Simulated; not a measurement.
# Pb2I2F2, PBE: a self-consistent calculation at fixed positions

Program: an electronic-structure code (development build), plane waves with its own PAW datasets. The cell matches entry 2200401 of the Crystallography Open Database, at 1.041 times its volume per atom.

## Input

Lengths are in Å, energies in eV and positions fractional. Keys for the starting density, mixing and convergence are left out.

```yaml
crystal:
  lattice:
    - [4.294161, 0.0, 0.0]
    - [0.0, 4.294161, 0.0]
    - [0.0, 0.0, 8.917878]
  atoms:
    - { symbol: Pb, position: [0.25, 0.25, 0.16392] }
    - { symbol: Pb, position: [0.75, 0.75, 0.83608] }
    - { symbol: I, position: [0.25, 0.25, 0.66297] }
    - { symbol: I, position: [0.75, 0.75, 0.33703] }
    - { symbol: F, position: [0.75, 0.25, 0.0] }
    - { symbol: F, position: [0.25, 0.75, 0.0] }
kpoints:
  mp_grid: { grid: [4, 4, 2], shift: [0.5, 0.5, 0.0] }
magnetization:
  spin_polarized: false
scf:
  occupations: { method: fermi_dirac, width: 0.0845 }
  lower_state_search: "off"
hamiltonian:
  pseudopotentials: { kind: paw }
  xc: pbe
basis:
  ecutwfc: 420
```

## Result

- Free energy: -40458.8063 eV per cell, -6743.1344 eV per atom (its zero depends on the PAW datasets)
- Energy extrapolated to zero smearing: -40458.8063 eV per cell
- Valence electrons: 76
- k-points at the start of the run: 6
- Spin: not polarised

Electrons near each atom are the smooth valence density's integral over a sphere (radii in Å: Pb 1.40, I 1.40, F 0.96). The spheres may overlap, only waves up to 11 Å⁻¹ are summed, and the values aren't ionic charges.

| Atom | Electrons |
|---|---|
| Pb 1 | 11.73 |
| Pb 2 | 11.73 |
| I 3 | 15.09 |
| I 4 | 15.09 |
| F 5 | 6.66 |
| F 6 | 6.66 |

Long-wave Fourier components of the smooth valence density, as its integral over the cell times exp(-iG·r), in electrons:

| h k l | d, Å | Re | Im |
|---|---|---|---|
| 0 0 1 | 8.918 | 10.2 | 0.00 |
| 0 0 2 | 4.459 | -8.93 | 0.00 |
| 0 1 1 | 3.869 | 5.16 | 0.00 |
| 0 1 -1 | 3.869 | -5.16 | 0.00 |
| 1 0 1 | 3.869 | 5.16 | 0.00 |
| 1 0 -1 | 3.869 | -5.16 | 0.00 |
| 0 1 2 | 3.093 | -31.9 | 0.00 |
| 0 1 -2 | 3.093 | 31.9 | 0.00 |
| 1 0 2 | 3.093 | -31.9 | 0.00 |
| 1 0 -2 | 3.093 | 31.9 | 0.00 |
| 1 1 0 | 3.036 | -24.3 | 0.00 |
| 1 -1 0 | 3.036 | 24.3 | 0.00 |
| 0 0 3 | 2.973 | 16.1 | 0.00 |
| 1 1 1 | 2.874 | 13.5 | 0.00 |

This state isn't known to be the ground state.
